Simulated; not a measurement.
# Se4Au2O10, PBEsol: a self-consistent calculation at fixed positions

Program: an electronic-structure code (development build), plane waves with its own PAW datasets. The cell is a known structure type with other elements put in, at an estimated volume, with no exact symmetry. It was generated, and needn't be a real material.

## Input

Lengths are in Å, energies in eV and positions fractional. Keys for the starting density, mixing and convergence are left out.

```yaml
crystal:
  lattice:
    - [0.06103812, 5.56617503, 0.01634978]
    - [6.06622774, -2.71601449, 0.02993593]
    - [2.16932299, 0.00415396, -6.75426096]
  atoms:
    - { symbol: Se, position: [0.437068, 0.713286, 0.308943] }
    - { symbol: Se, position: [0.73511, 0.270646, 0.180618] }
    - { symbol: Se, position: [0.573086, 0.308252, 0.678659] }
    - { symbol: Se, position: [0.290983, 0.713974, 0.795655] }
    - { symbol: Au, position: [0.026006, 0.004291, 0.51841] }
    - { symbol: Au, position: [6.8e-05, 0.990022, 0.011276] }
    - { symbol: O, position: [0.636271, 0.73664, 0.511615] }
    - { symbol: O, position: [0.873972, 0.25726, 0.985599] }
    - { symbol: O, position: [0.330492, 0.250352, 0.488554] }
    - { symbol: O, position: [0.07404, 0.741603, 0.991998] }
    - { symbol: O, position: [0.450492, 0.015764, 0.22475] }
    - { symbol: O, position: [0.55616, 0.005873, 0.762049] }
    - { symbol: O, position: [0.640082, 0.756498, 0.119495] }
    - { symbol: O, position: [0.925981, 0.261652, 0.363081] }
    - { symbol: O, position: [0.363655, 0.263999, 0.860186] }
    - { symbol: O, position: [0.090784, 0.756675, 0.613841] }
kpoints:
  mp_grid: { grid: [4, 3, 3], shift: [0.5, 0.0, 0.0] }
magnetization:
  spin_polarized: false
scf:
  occupations: { method: gaussian, width: 0.029 }
  lower_state_search: "off"
hamiltonian:
  pseudopotentials: { kind: paw }
  xc: pbesol
basis:
  ecutwfc: 420
```

## Result

- Free energy: -53298.6758 eV per cell, -3331.1672 eV per atom (its zero depends on the PAW datasets)
- Energy extrapolated to zero smearing: -53298.6758 eV per cell
- Valence electrons: 162
- k-points at the start of the run: 18
- Spin: not polarised

Electrons near each atom are the smooth valence density's integral over a sphere (radii in Å: Se 1.40, Au 1.40, O 0.95). The spheres may overlap, only waves up to 11 Å⁻¹ are summed, and the values aren't ionic charges.

| Atom | Electrons |
|---|---|
| Se 1 | 16.14 |
| Se 2 | 17.02 |
| Se 3 | 16.07 |
| Se 4 | 15.64 |
| Au 5 | 18.75 |
| Au 6 | 18.23 |
| O 7 | 5.60 |
| O 8 | 5.82 |
| O 9 | 5.76 |
| O 10 | 5.66 |
| O 11 | 5.74 |
| O 12 | 5.65 |
| O 13 | 5.83 |
| O 14 | 5.77 |
| O 15 | 5.81 |
| O 16 | 5.87 |

Long-wave Fourier components of the smooth valence density, as its integral over the cell times exp(-iG·r), in electrons:

| h k l | d, Å | Re | Im |
|---|---|---|---|
| 0 0 1 | 6.768 | 0.00 | 1.82 |
| 0 1 0 | 5.815 | 29.2 | 0.13 |
| 0 1 1 | 5.258 | 1.13 | -1.99 |
| 1 0 0 | 5.065 | -3.27 | -0.82 |
| 1 -1 0 | 4.976 | -2.05 | -0.60 |
| 1 0 1 | 4.323 | 29.1 | 5.20 |
| 1 -1 -1 | 4.292 | -35.6 | -0.52 |
| 0 1 -1 | 3.874 | 4.20 | 1.94 |
| 1 0 -1 | 3.831 | -8.29 | 7.29 |
| 1 -1 1 | 3.776 | 7.33 | 3.61 |
| 0 1 2 | 3.401 | 12.7 | -5.30 |
| 0 0 2 | 3.384 | 1.70 | -7.93 |
| 1 1 1 | 3.228 | -21.8 | 8.10 |
| 1 1 0 | 3.215 | 47.7 | -3.13 |

This state isn't known to be the ground state.
